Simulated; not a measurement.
# SnMg2, r2SCAN: a self-consistent calculation at fixed positions

Program: an electronic-structure code (development build), plane waves with its own PAW datasets. The cell is a known structure type with other elements put in, then strained and with its atoms displaced. It was generated, and needn't be a real material.

## Input

Lengths are in Å, energies in eV and positions fractional. Keys for the starting density, mixing and convergence are left out.

```yaml
crystal:
  lattice:
    - [-0.010529, 3.4627, 3.375682]
    - [3.393938, 0.028998, 3.336155]
    - [3.42758, 3.456815, -0.004645]
  atoms:
    - { symbol: Sn, position: [0.991047, 0.022016, 0.011924] }
    - { symbol: Mg, position: [0.23008, 0.254887, 0.262475] }
    - { symbol: Mg, position: [0.739196, 0.752586, 0.765212] }
kpoints:
  mp_grid: { grid: [5, 5, 5], shift: [0.0, 0.0, 0.0] }
magnetization:
  spin_polarized: false
scf:
  occupations: { method: fermi_dirac }
  lower_state_search: "off"
hamiltonian:
  pseudopotentials: { kind: paw }
  xc: r2scan
basis:
  ecutwfc: 500
```

## Result

- Free energy: -9892.1423 eV per cell, -3297.3808 eV per atom (its zero depends on the PAW datasets)
- Energy extrapolated to zero smearing: -9892.1374 eV per cell
- Valence electrons: 34
- k-points at the start of the run: 63
- Spin: not polarised

Electrons near each atom are the smooth valence density's integral over a sphere (radii in Å: Sn 1.40, Mg 1.40). The spheres may overlap, only waves up to 11 Å⁻¹ are summed, and the values aren't ionic charges.

| Atom | Electrons |
|---|---|
| Sn 1 | 12.45 |
| Mg 2 | 8.81 |
| Mg 3 | 8.82 |

Long-wave Fourier components of the smooth valence density, as the integral over the cell of the density times exp(-iG·r), in electrons:

| h k l | d, Å | Re | Im |
|---|---|---|---|
| 1 0 0 | 3.955 | 10.5 | 0.61 |
| 0 0 1 | 3.945 | 10.2 | -0.77 |
| 1 1 1 | 3.938 | 9.48 | -1.58 |
| 0 1 0 | 3.893 | 9.79 | -1.38 |
| 1 0 1 | 3.445 | -5.71 | -0.32 |
| 0 1 1 | 3.416 | -5.85 | -0.30 |
| 1 1 0 | 3.358 | -5.75 | -1.83 |
| 1 1 2 | 2.434 | 19.1 | -2.79 |
| 1 -1 0 | 2.417 | 19.0 | 2.78 |
| 2 1 1 | 2.417 | 19.2 | 0.40 |
| 1 0 -1 | 2.410 | 19.0 | 3.17 |
| 0 1 -1 | 2.392 | 19.1 | 0.40 |
| 1 2 1 | 2.379 | 18.7 | -2.32 |
| 2 1 2 | 2.078 | 6.06 | -0.93 |

This state isn't known to be the ground state.
